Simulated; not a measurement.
# Au3S8P2, a composed functional: a self-consistent calculation at fixed positions

Program: an electronic-structure code (development build), plane waves with its own PAW datasets. The cell is a known structure type with other elements put in, then strained and with its atoms displaced. It was generated, and needn't be a real material.

## Input

Lengths are in Å, energies in eV and positions fractional. Keys for the starting density, mixing and convergence are left out.

```yaml
crystal:
  lattice:
    - [6.930668, -0.027336, -0.131329]
    - [-3.489008, 5.756185, 0.057226]
    - [-0.139071, -0.010318, 7.713681]
  atoms:
    - { symbol: Au, position: [0.482537, 0.999216, 0.020562] }
    - { symbol: Au, position: [0.998679, 0.497052, 0.002965] }
    - { symbol: Au, position: [0.52723, 0.513543, 0.999472] }
    - { symbol: S, position: [0.174766, 0.846306, 0.167511] }
    - { symbol: S, position: [0.177924, 0.357085, 0.170052] }
    - { symbol: S, position: [0.675895, 0.810228, 0.155853] }
    - { symbol: S, position: [0.850172, 0.186975, 0.811775] }
    - { symbol: S, position: [0.344814, 0.162237, 0.845439] }
    - { symbol: S, position: [0.806339, 0.664662, 0.806789] }
    - { symbol: P, position: [0.344991, 0.683161, 0.302926] }
    - { symbol: P, position: [0.642422, 0.313395, 0.689703] }
    - { symbol: S, position: [0.312363, 0.675656, 0.584309] }
    - { symbol: S, position: [0.680898, 0.357315, 0.427698] }
kpoints:
  mp_grid: { grid: [3, 3, 3], shift: [0.0, 0.0, 0.0] }
magnetization:
  spin_polarized: false
scf:
  occupations: { method: fermi_dirac }
  lower_state_search: "off"
hamiltonian:
  pseudopotentials: { kind: paw }
  xc: { exchange: r2scan, correlation: pbesol }
basis:
  ecutwfc: 500
```

## Result

- Free energy: -48320.3605 eV per cell, -3716.9508 eV per atom (its zero depends on the PAW datasets)
- Energy extrapolated to zero smearing: -48320.2505 eV per cell
- Valence electrons: 115
- k-points at the start of the run: 14
- Spin: not polarised

Electrons near each atom are the smooth valence density's integral over a sphere (radii in Å: Au 1.40, S 1.32, P 1.39). The spheres may overlap, only waves up to 11 Å⁻¹ are summed, and the values aren't ionic charges.

| Atom | Electrons |
|---|---|
| Au 1 | 18.23 |
| Au 2 | 18.11 |
| Au 3 | 18.37 |
| S 4 | 5.65 |
| S 5 | 5.55 |
| S 6 | 5.70 |
| S 7 | 5.41 |
| S 8 | 5.68 |
| S 9 | 5.47 |
| P 10 | 4.84 |
| P 11 | 5.06 |
| S 12 | 5.18 |
| S 13 | 5.33 |

Long-wave Fourier components of the smooth valence density, as its integral over the cell times exp(-iG·r), in electrons:

| h k l | d, Å | Re | Im |
|---|---|---|---|
| 0 0 1 | 7.710 | 54.5 | -1.62 |
| 1 -1 0 | 5.953 | -20.1 | -4.02 |
| 1 0 0 | 5.910 | -20.5 | 1.02 |
| 0 1 0 | 5.742 | -21.0 | 1.98 |
| 1 -1 -1 | 4.782 | -14.6 | -3.72 |
| 1 0 -1 | 4.767 | -0.99 | -1.37 |
| 1 -1 1 | 4.644 | -0.56 | -0.56 |
| 1 0 1 | 4.617 | -18.2 | 1.53 |
| 0 1 -1 | 4.612 | -16.8 | 2.28 |
| 0 1 1 | 4.599 | -0.18 | -0.25 |
| 0 0 2 | 3.855 | 30.2 | -5.73 |
| 2 -1 0 | 3.463 | -8.94 | 10.1 |
| 1 -2 0 | 3.362 | -8.95 | -3.58 |
| 1 1 0 | 3.339 | -9.26 | -6.47 |

This state isn't known to be the ground state.
